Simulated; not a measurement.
# N8Be6Nd2, PBE: a self-consistent calculation at fixed positions

Program: an electronic-structure code (development build), plane waves with its own PAW datasets. The cell is a known structure type with other elements put in, at an estimated volume. It was generated, and needn't be a real material.

## Input

Lengths are in Å, energies in eV and positions fractional. Keys for the starting density, mixing and convergence are left out.

```yaml
crystal:
  lattice:
    - [4.653183, 0.0, 0.0]
    - [-2.326592, 4.029776, 0.0]
    - [0.0, 0.0, 9.04091]
  atoms:
    - { symbol: "N", position: [0.66667, 0.33333, 0.25] }
    - { symbol: "N", position: [0.33333, 0.66667, 0.75] }
    - { symbol: Be, position: [0.0, 0.0, 0.0] }
    - { symbol: Be, position: [0.0, 0.0, 0.5] }
    - { symbol: "N", position: [0.66629, 0.0, 0.0] }
    - { symbol: "N", position: [0.33371, 0.33371, 0.5] }
    - { symbol: "N", position: [0.0, 0.66629, 0.0] }
    - { symbol: "N", position: [0.66629, 0.0, 0.5] }
    - { symbol: "N", position: [0.33371, 0.33371, 0.0] }
    - { symbol: "N", position: [0.0, 0.66629, 0.5] }
    - { symbol: Nd, position: [0.33333, 0.66667, 0.25], spin: 3.0 }
    - { symbol: Nd, position: [0.66667, 0.33333, 0.75], spin: 3.0 }
    - { symbol: Be, position: [0.33333, 0.66667, 0.57075] }
    - { symbol: Be, position: [0.33334, 0.66667, 0.92925] }
    - { symbol: Be, position: [0.66667, 0.33333, 0.07075] }
    - { symbol: Be, position: [0.66667, 0.33334, 0.42925] }
kpoints:
  mp_grid: { grid: [5, 5, 2], shift: [0.0, 0.0, 0.5] }
magnetization:
  spin_polarized: true
scf:
  occupations: { method: fermi_dirac }
hamiltonian:
  pseudopotentials: { kind: paw }
  xc: pbe
basis:
  ecutwfc: 420
```

## Result

- Free energy: -18297.3255 eV per cell, -1143.5828 eV per atom (its zero depends on the PAW datasets)
- Energy extrapolated to zero smearing: -18297.0563 eV per cell
- Valence electrons: 80
- k-points at the start of the run: 25 (the crystal's symmetry wasn't imposed)
- Spin: collinear
- Total spin moment of the cell: about 3.6 μB

Electrons near each atom are the smooth valence density's integral over a sphere (radii in Å: N 1.02, Be 1.31, Nd 1.40). The spheres may overlap, only waves up to 11 Å⁻¹ are summed, and the values aren't ionic charges. The spin moments are the program's own, from other spheres that don't overlap.

| Atom | Electrons | Spin moment, μB |
|---|---|---|
| N 1 | 4.83 | -0.29 |
| N 2 | 4.83 | -0.29 |
| Be 3 | 4.45 | 0.00 |
| Be 4 | 4.45 | 0.00 |
| N 5 | 4.96 | -0.15 |
| N 6 | 4.96 | -0.15 |
| N 7 | 4.96 | -0.15 |
| N 8 | 4.96 | -0.15 |
| N 9 | 4.96 | -0.15 |
| N 10 | 4.96 | -0.15 |
| Nd 11 | 11.40 | 2.89 |
| Nd 12 | 11.40 | 2.89 |
| Be 13 | 4.27 | -0.01 |
| Be 14 | 4.27 | -0.01 |
| Be 15 | 4.27 | -0.01 |
| Be 16 | 4.27 | -0.01 |

Long-wave Fourier components of the smooth valence density, as its integral over the cell times exp(-iG·r), in electrons:

| h k l | d, Å | Re | Im |
|---|---|---|---|
| 0 0 2 | 4.521 | 3.70 | 0.00 |
| 0 1 0 | 4.030 | -13.1 | 0.00 |
| 1 -1 0 | 4.030 | -13.1 | 0.00 |
| 1 0 0 | 4.030 | -13.1 | 0.00 |
| 0 1 1 | 3.681 | 5.84 | 0.00 |
| 0 1 -1 | 3.681 | -5.84 | 0.00 |
| 1 -1 1 | 3.681 | 5.84 | 0.00 |
| 1 -1 -1 | 3.681 | -5.85 | 0.00 |
| 1 0 1 | 3.681 | -5.84 | 0.00 |
| 1 0 -1 | 3.681 | 5.85 | 0.00 |
| 0 1 2 | 3.008 | 10.6 | 0.00 |
| 0 1 -2 | 3.008 | 10.6 | 0.00 |
| 1 -1 2 | 3.008 | 10.6 | 0.00 |
| 1 -1 -2 | 3.008 | 10.6 | 0.00 |

A later search on this cell and these settings reached a state 1.1 meV per atom lower, so the state above isn't the ground state. An open f shell has many self-consistent states, and a run often ends in a higher one.
